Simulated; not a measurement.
# NH3, r2SCAN: a self-consistent calculation at fixed positions

Program: an electronic-structure code (development build), plane waves with its own PAW datasets. The system is an isolated atom, molecule or cluster in a periodic box.

## Input

Lengths are in Å, energies in eV and positions fractional. Keys for the starting density, mixing and convergence are left out.

```yaml
crystal:
  lattice:
    - [10.554615, 0.0, 0.0]
    - [0.0, 10.490516, 0.0]
    - [0.0, 0.0, 9.973294]
  atoms:
    - { symbol: "N", position: [0.523990315, 0.494814741, 0.455618734] }
    - { symbol: H, position: [0.569475596, 0.566845005, 0.47154804] }
    - { symbol: H, position: [0.540909737, 0.433154995, 0.544381266] }
    - { symbol: H, position: [0.430524404, 0.527178689, 0.478428251] }
kpoints:
  mp_grid: { grid: [1, 1, 1], shift: [0.0, 0.0, 0.0] }
magnetization:
  spin_polarized: false
scf:
  occupations: { method: fixed }
  lower_state_search: "off"
hamiltonian:
  pseudopotentials: { kind: paw }
  xc: r2scan
basis:
  ecutwfc: 500
```

## Result

- Free energy: -433.1010 eV per cell, -108.2753 eV per atom (its zero depends on the PAW datasets)
- Valence electrons: 8
- k-points at the start of the run: 1
- Spin: not polarised

Electrons near each atom are the smooth valence density's integral over a sphere (radii in Å: N 1.02, H 0.66). The spheres may overlap, only waves up to 11 Å⁻¹ are summed, and the values aren't ionic charges.

| Atom | Electrons |
|---|---|
| N 1 | 5.42 |
| H 2 | 1.20 |
| H 3 | 0.81 |
| H 4 | 0.88 |

Long-wave Fourier components of the smooth valence density, as its integral over the cell times exp(-iG·r), in electrons:

| h k l | d, Å | Re | Im |
|---|---|---|---|
| 1 0 0 | 10.555 | -7.49 | 1.00 |
| 0 1 0 | 10.491 | -7.56 | -0.08 |
| 0 0 1 | 9.973 | -7.38 | -1.53 |
| 1 1 0 | 7.441 | 7.13 | -0.83 |
| 1 -1 0 | 7.441 | 7.05 | -1.02 |
| 1 0 1 | 7.249 | 7.10 | 0.53 |
| 1 0 -1 | 7.249 | 6.72 | -2.36 |
| 0 1 1 | 7.228 | 7.04 | 1.52 |
| 0 1 -1 | 7.228 | 6.92 | -1.42 |
| 1 1 1 | 5.964 | -6.81 | -0.59 |
| 1 1 -1 | 5.964 | -6.35 | 2.15 |
| 1 -1 1 | 5.964 | -6.64 | -0.49 |
| 1 -1 -1 | 5.964 | -6.39 | 2.33 |
| 2 0 0 | 5.277 | 6.15 | -1.77 |

This state isn't known to be the ground state.
